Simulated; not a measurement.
# ZnCu2, r2SCAN: a self-consistent calculation at fixed positions

Program: an electronic-structure code (development build), plane waves with its own PAW datasets. The cell is a crystal's, with a point defect. It was generated, and needn't be a real material.

## Input

Lengths are in Å, energies in eV and positions fractional. Keys for the starting density, mixing and convergence are left out.

```yaml
crystal:
  lattice:
    - [-0.0004, 3.098346, 3.09973]
    - [3.099258, -0.000282, 3.099612]
    - [3.098601, 3.097572, 0.000375]
  atoms:
    - { symbol: Zn, position: [0.473731, 0.519164, 0.519381] }
    - { symbol: Cu, position: [0.238255, 0.265964, 0.232007] }
    - { symbol: Cu, position: [0.723879, 0.777673, 0.747256] }
kpoints:
  mp_grid: { grid: [5, 5, 5], shift: [0.0, 0.0, 0.0] }
magnetization:
  spin_polarized: false
scf:
  occupations: { method: gaussian, width: 0.0168 }
  lower_state_search: "off"
hamiltonian:
  pseudopotentials: { kind: paw }
  xc: r2scan
basis:
  ecutwfc: 500
```

## Result

- Free energy: -16586.2823 eV per cell, -5528.7608 eV per atom (its zero depends on the PAW datasets)
- Energy extrapolated to zero smearing: -16586.2820 eV per cell
- Valence electrons: 50
- k-points at the start of the run: 63
- Spin: not polarised

Electrons near each atom are the smooth valence density's integral over a sphere (radii in Å: Zn 1.40, Cu 1.40). The spheres may overlap, only waves up to 11 Å⁻¹ are summed, and the values aren't ionic charges.

| Atom | Electrons |
|---|---|
| Zn 1 | 11.09 |
| Cu 2 | 18.19 |
| Cu 3 | 18.18 |

Long-wave Fourier components of the smooth valence density, as its integral over the cell times exp(-iG·r), in electrons:

| h k l | d, Å | Re | Im |
|---|---|---|---|
| 1 0 0 | 3.579 | -10.4 | -1.68 |
| 0 1 0 | 3.579 | -7.94 | 0.94 |
| 1 1 1 | 3.578 | -10.4 | 0.66 |
| 0 0 1 | 3.578 | -7.57 | 1.23 |
| 1 1 0 | 3.099 | -20.9 | 0.93 |
| 0 1 1 | 3.099 | -21.0 | 0.04 |
| 1 0 1 | 3.098 | -20.4 | -5.05 |
| 1 2 1 | 2.192 | 31.0 | -3.54 |
| 1 0 -1 | 2.191 | 30.9 | 3.25 |
| 1 -1 0 | 2.191 | 30.2 | 8.10 |
| 2 1 1 | 2.191 | 30.9 | 4.64 |
| 0 1 -1 | 2.191 | 30.8 | -4.90 |
| 1 1 2 | 2.191 | 30.9 | 1.37 |
| 2 1 0 | 1.869 | -4.71 | -1.14 |

This state isn't known to be the ground state.
